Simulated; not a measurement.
# Tm2Si2O6, PBE: a self-consistent calculation at fixed positions

Program: an electronic-structure code (development build), plane waves with its own PAW datasets. The cell is a known structure type with other elements put in, at an estimated volume. It was generated, and needn't be a real material.

## Input

Lengths are in Å, energies in eV and positions fractional. Keys for the starting density, mixing and convergence are left out.

```yaml
crystal:
  lattice:
    - [2.597486, 4.498976, 0.0]
    - [-2.597486, 4.498976, 0.0]
    - [0.0, -2.999318, 5.737588]
  atoms:
    - { symbol: Tm, position: [0.0, 0.0, 0.0] }
    - { symbol: Tm, position: [0.5, 0.5, 0.5] }
    - { symbol: Si, position: [0.25, 0.25, 0.75] }
    - { symbol: Si, position: [0.75, 0.75, 0.25] }
    - { symbol: O, position: [0.5301, 0.25, 0.75] }
    - { symbol: O, position: [0.9699, 0.5301, 0.75] }
    - { symbol: O, position: [0.25, 0.9699, 0.75] }
    - { symbol: O, position: [0.4699, 0.75, 0.25] }
    - { symbol: O, position: [0.0301, 0.4699, 0.25] }
    - { symbol: O, position: [0.75, 0.0301, 0.25] }
kpoints:
  mp_grid: { grid: [4, 4, 3], shift: [0.0, 0.0, 0.0] }
magnetization:
  spin_polarized: false
scf:
  occupations: { method: fermi_dirac, width: 0.019 }
  lower_state_search: "off"
hamiltonian:
  pseudopotentials: { kind: paw }
  xc: pbe
basis:
  ecutwfc: 420
```

## Result

- Free energy: -30506.9379 eV per cell, -3050.6938 eV per atom (its zero depends on the PAW datasets)
- Energy extrapolated to zero smearing: -30506.8818 eV per cell
- Valence electrons: 90
- k-points at the start of the run: 17
- Spin: not polarised

Electrons near each atom are the smooth valence density's integral over a sphere (radii in Å: Tm 1.40, Si 1.40, O 0.95). The spheres may overlap, only waves up to 11 Å⁻¹ are summed, and the values aren't ionic charges.

| Atom | Electrons |
|---|---|
| Tm 1 | 20.99 |
| Tm 2 | 20.99 |
| Si 3 | 8.87 |
| Si 4 | 8.87 |
| O 5 | 5.96 |
| O 6 | 5.96 |
| O 7 | 5.96 |
| O 8 | 5.96 |
| O 9 | 5.96 |
| O 10 | 5.96 |

Long-wave Fourier components of the smooth valence density, as its integral over the cell times exp(-iG·r), in electrons:

| h k l | d, Å | Re | Im |
|---|---|---|---|
| 1 1 0 | 3.987 | 26.3 | 0.00 |
| 0 1 -1 | 3.987 | 26.3 | 0.00 |
| 1 0 -1 | 3.987 | 26.3 | 0.00 |
| 0 1 1 | 3.110 | 40.4 | 0.00 |
| 1 0 1 | 3.110 | 40.4 | 0.00 |
| 1 1 -2 | 3.110 | 40.4 | 0.00 |
| 0 0 2 | 2.869 | 2.35 | 0.00 |
| 1 2 -1 | 2.598 | 19.4 | 0.00 |
| 1 -1 0 | 2.598 | 19.4 | 0.00 |
| 2 1 -1 | 2.598 | 19.4 | 0.00 |
| 1 2 0 | 2.366 | 17.6 | 0.00 |
| 2 1 0 | 2.366 | -17.6 | 0.00 |
| 1 2 -2 | 2.366 | -17.6 | 0.00 |
| 1 -1 1 | 2.366 | 17.6 | 0.00 |

This state isn't known to be the ground state.
